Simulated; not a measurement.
# Ca4C6Sc2H2, r2SCAN: a self-consistent calculation at fixed positions

Program: an electronic-structure code (development build), plane waves with its own PAW datasets. The cell is a known structure type with other elements put in, then strained and with its atoms displaced. It was generated, and needn't be a real material.

## Input

Lengths are in Å, energies in eV and positions fractional. Keys for the starting density, mixing and convergence are left out.

```yaml
crystal:
  lattice:
    - [6.972511, -0.006462, 0.042847]
    - [-0.006462, 6.912866, 0.015432]
    - [0.023558, 0.008485, 4.001383]
  atoms:
    - { symbol: Ca, position: [0.186339, 0.679194, 0.510005] }
    - { symbol: Ca, position: [0.32038, 0.184045, 0.495369] }
    - { symbol: Ca, position: [0.821836, 0.323123, 0.499489] }
    - { symbol: Ca, position: [0.676263, 0.820138, 0.505727] }
    - { symbol: C, position: [0.640528, 0.132356, 0.005277] }
    - { symbol: C, position: [0.86759, 0.639201, 0.001071] }
    - { symbol: C, position: [0.359, 0.86356, 0.002698] }
    - { symbol: C, position: [0.139281, 0.368219, 0.997076] }
    - { symbol: C, position: [0.004595, 0.499188, 0.003043] }
    - { symbol: C, position: [0.502458, 0.997145, 7.5e-05] }
    - { symbol: Sc, position: [0.001423, 0.995927, 0.993032] }
    - { symbol: Sc, position: [0.495938, 0.501113, 0.018872] }
    - { symbol: H, position: [0.007935, 0.001625, 0.5003] }
    - { symbol: H, position: [0.500952, 0.494044, 0.492538] }
kpoints:
  mp_grid: { grid: [3, 3, 5], shift: [0.0, 0.5, 0.5] }
magnetization:
  spin_polarized: false
scf:
  occupations: { method: fermi_dirac }
  lower_state_search: "off"
hamiltonian:
  pseudopotentials: { kind: paw }
  xc: r2scan
basis:
  ecutwfc: 500
```

## Result

- Free energy: -13112.3946 eV per cell, -936.5996 eV per atom (its zero depends on the PAW datasets)
- Energy extrapolated to zero smearing: -13112.2719 eV per cell
- Valence electrons: 88
- k-points at the start of the run: 23
- Spin: not polarised

Electrons near each atom are the smooth valence density's integral over a sphere (radii in Å: Ca 1.40, C 1.06, Sc 1.40, H 0.66). The spheres may overlap, only waves up to 11 Å⁻¹ are summed, and the values aren't ionic charges.

| Atom | Electrons |
|---|---|
| Ca 1 | 8.56 |
| Ca 2 | 8.54 |
| Ca 3 | 8.53 |
| Ca 4 | 8.54 |
| C 5 | 4.09 |
| C 6 | 4.05 |
| C 7 | 4.07 |
| C 8 | 4.18 |
| C 9 | 4.67 |
| C 10 | 4.60 |
| Sc 11 | 9.59 |
| Sc 12 | 9.62 |
| H 13 | 0.69 |
| H 14 | 0.69 |

Long-wave Fourier components of the smooth valence density, as its integral over the cell times exp(-iG·r), in electrons:

| h k l | d, Å | Re | Im |
|---|---|---|---|
| 1 0 0 | 6.972 | -0.26 | -0.80 |
| 0 1 0 | 6.913 | -0.36 | 0.48 |
| 1 -1 0 | 4.914 | 1.40 | 0.71 |
| 1 1 0 | 4.904 | 1.59 | 0.40 |
| 0 0 1 | 4.001 | 4.01 | -0.34 |
| 1 0 1 | 3.489 | 0.59 | 1.25 |
| 2 0 0 | 3.486 | 2.99 | 0.22 |
| 0 1 1 | 3.470 | -0.41 | 1.47 |
| 0 2 0 | 3.456 | 3.50 | 0.78 |
| 0 1 -1 | 3.456 | 1.08 | -0.53 |
| 1 0 -1 | 3.452 | 0.41 | -1.54 |
| 1 1 1 | 3.118 | 6.35 | 0.42 |
| 2 -1 0 | 3.115 | -8.36 | -0.99 |
| 1 -1 1 | 3.111 | 6.12 | -0.80 |

This state isn't known to be the ground state.
